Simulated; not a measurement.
# PbNb6, PBE: a self-consistent calculation at fixed positions

Program: an electronic-structure code (development build), plane waves with its own PAW datasets. The cell is a crystal's, with a point defect. It was generated, and needn't be a real material.

## Input

Lengths are in Å, energies in eV and positions fractional. Keys for the starting density, mixing and convergence are left out.

```yaml
crystal:
  lattice:
    - [5.318457, 0.006141, 0.039587]
    - [0.006141, 5.282164, -0.028201]
    - [0.039587, -0.028201, 5.288506]
  atoms:
    - { symbol: Pb, position: [0.999811, 0.996915, 0.99364] }
    - { symbol: Nb, position: [0.252292, 0.007978, 0.488187], spin: 1.0 }
    - { symbol: Nb, position: [0.489011, 0.761965, 0.984284], spin: 1.0 }
    - { symbol: Nb, position: [0.754487, 0.007941, 0.497765], spin: 1.0 }
    - { symbol: Nb, position: [0.497278, 0.239842, 0.00049], spin: 1.0 }
    - { symbol: Nb, position: [0.006636, 0.51444, 0.73784], spin: 1.0 }
    - { symbol: Nb, position: [0.994473, 0.48941, 0.25947], spin: 1.0 }
kpoints:
  mp_grid: { grid: [4, 4, 4], shift: [0.5, 0.5, 0.5] }
magnetization:
  spin_polarized: true
scf:
  occupations: { method: fermi_dirac }
hamiltonian:
  pseudopotentials: { kind: paw }
  xc: pbe
basis:
  ecutwfc: 420
```

## Result

- Free energy: -39215.9971 eV per cell, -5602.2853 eV per atom (its zero depends on the PAW datasets)
- Energy extrapolated to zero smearing: -39215.8263 eV per cell
- Valence electrons: 92
- k-points at the start of the run: 32
- Spin: collinear, with every site's spin moment under 0.01 μB

Electrons near each atom are the smooth valence density's integral over a sphere (radii in Å: Pb 1.40, Nb 1.40). The spheres may overlap, only waves up to 11 Å⁻¹ are summed, and the values aren't ionic charges.

| Atom | Electrons |
|---|---|
| Pb 1 | 12.46 |
| Nb 2 | 11.37 |
| Nb 3 | 11.40 |
| Nb 4 | 11.37 |
| Nb 5 | 11.39 |
| Nb 6 | 11.38 |
| Nb 7 | 11.37 |

Long-wave Fourier components of the smooth valence density, as its integral over the cell times exp(-iG·r), in electrons:

| h k l | d, Å | Re | Im |
|---|---|---|---|
| 1 0 0 | 5.318 | 11.3 | -0.97 |
| 0 0 1 | 5.288 | 9.62 | 0.51 |
| 0 1 0 | 5.282 | 12.6 | -0.58 |
| 1 0 1 | 3.778 | -8.72 | -1.18 |
| 0 1 -1 | 3.757 | -2.97 | 1.24 |
| 1 1 0 | 3.752 | -8.13 | 0.41 |
| 1 -1 0 | 3.743 | -9.09 | -0.39 |
| 1 0 -1 | 3.722 | -8.96 | -0.29 |
| 0 1 1 | 3.717 | -7.36 | 0.65 |
| 1 -1 1 | 3.082 | 6.48 | -0.06 |
| 1 1 1 | 3.064 | 6.34 | 0.49 |
| 1 1 -1 | 3.056 | 9.01 | -0.22 |
| 1 -1 -1 | 3.029 | 7.40 | -0.44 |
| 2 0 0 | 2.659 | 18.4 | 1.45 |

This state isn't known to be the ground state.
